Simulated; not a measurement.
# CuLiK2F6, PBE +U: a self-consistent calculation at fixed positions

Program: an electronic-structure code (development build), plane waves with its own PAW datasets. The cell is a known structure type with other elements put in, at an estimated volume. It was generated, and needn't be a real material.

## Input

Lengths are in Å, energies in eV and positions fractional. Keys for the starting density, mixing and convergence are left out.

```yaml
crystal:
  lattice:
    - [0.0, 3.88316753, 3.88316753]
    - [3.88316753, 0.0, 3.88316753]
    - [3.88316753, 3.88316753, 0.0]
  atoms:
    - { symbol: Cu, position: [0.0, 0.0, 0.0], spin: 2.0 }
    - { symbol: Li, position: [0.5, 0.5, 0.5] }
    - { symbol: K, position: [0.25, 0.25, 0.25] }
    - { symbol: K, position: [0.75, 0.75, 0.75] }
    - { symbol: F, position: [0.763959768, 0.236040232, 0.236040232] }
    - { symbol: F, position: [0.236040232, 0.763959768, 0.763959768] }
    - { symbol: F, position: [0.236040232, 0.763959768, 0.236040232] }
    - { symbol: F, position: [0.763959768, 0.236040232, 0.763959768] }
    - { symbol: F, position: [0.236040232, 0.236040232, 0.763959768] }
    - { symbol: F, position: [0.763959768, 0.763959768, 0.236040232] }
kpoints:
  mp_grid: { grid: [4, 4, 4], shift: [0.0, 0.0, 0.0] }
magnetization:
  spin_polarized: true
scf:
  occupations: { method: fermi_dirac }
hamiltonian:
  pseudopotentials: { kind: paw }
  xc: pbe
  hubbard:
    projectors: all-electron-ortho-atomic
    sites: [{ species: Cu, l: d, u_eff: 2.68 }]
basis:
  ecutwfc: 420
```

## Result

- Free energy: -14761.0292 eV per cell, -1476.1029 eV per atom (its zero depends on the PAW datasets)
- Energy extrapolated to zero smearing: -14761.0290 eV per cell
- Valence electrons: 82
- k-points at the start of the run: 8
- Spin: collinear
- Total spin moment of the cell: about 2.0 μB

Electrons near each atom are the smooth valence density's integral over a sphere (radii in Å: Cu 1.40, Li 1.40, K 1.40, F 0.96). The spheres may overlap, only waves up to 11 Å⁻¹ are summed, and the values aren't ionic charges. The spin moments are the program's own, from other spheres that don't overlap.

| Atom | Electrons | Spin moment, μB |
|---|---|---|
| Cu 1 | 20.43 | 1.16 |
| Li 2 | 3.30 | 0.01 |
| K 3 | 7.89 | 0.00 |
| K 4 | 7.89 | 0.00 |
| F 5 | 6.74 | 0.13 |
| F 6 | 6.74 | 0.13 |
| F 7 | 6.74 | 0.13 |
| F 8 | 6.74 | 0.13 |
| F 9 | 6.74 | 0.13 |
| F 10 | 6.74 | 0.13 |

Eigenvalues of the Hubbard occupation matrices (spin up; spin down):

- Cu 1 3d: 0.99 0.99 0.99 0.99 0.99; 0.45 0.45 0.99 0.99 0.99

Long-wave Fourier components of the smooth valence density, as its integral over the cell times exp(-iG·r), in electrons:

| h k l | d, Å | Re | Im |
|---|---|---|---|
| 0 0 1 | 4.484 | 17.4 | 0.00 |
| 0 1 0 | 4.484 | 17.4 | 0.00 |
| 1 0 0 | 4.484 | 17.4 | 0.00 |
| 1 1 1 | 4.484 | 17.4 | 0.00 |
| 0 1 1 | 3.883 | 17.8 | 0.00 |
| 1 0 1 | 3.883 | 17.8 | 0.00 |
| 1 1 0 | 3.883 | 17.8 | 0.00 |
| 0 1 -1 | 2.746 | 14.5 | 0.00 |
| 1 0 -1 | 2.746 | 14.5 | 0.00 |
| 1 1 2 | 2.746 | 14.5 | 0.00 |
| 1 -1 0 | 2.746 | 14.5 | 0.00 |
| 1 2 1 | 2.746 | 14.5 | 0.00 |
| 2 1 1 | 2.746 | 14.5 | 0.00 |
| 0 1 2 | 2.342 | 10.1 | 0.00 |

This state isn't known to be the ground state.
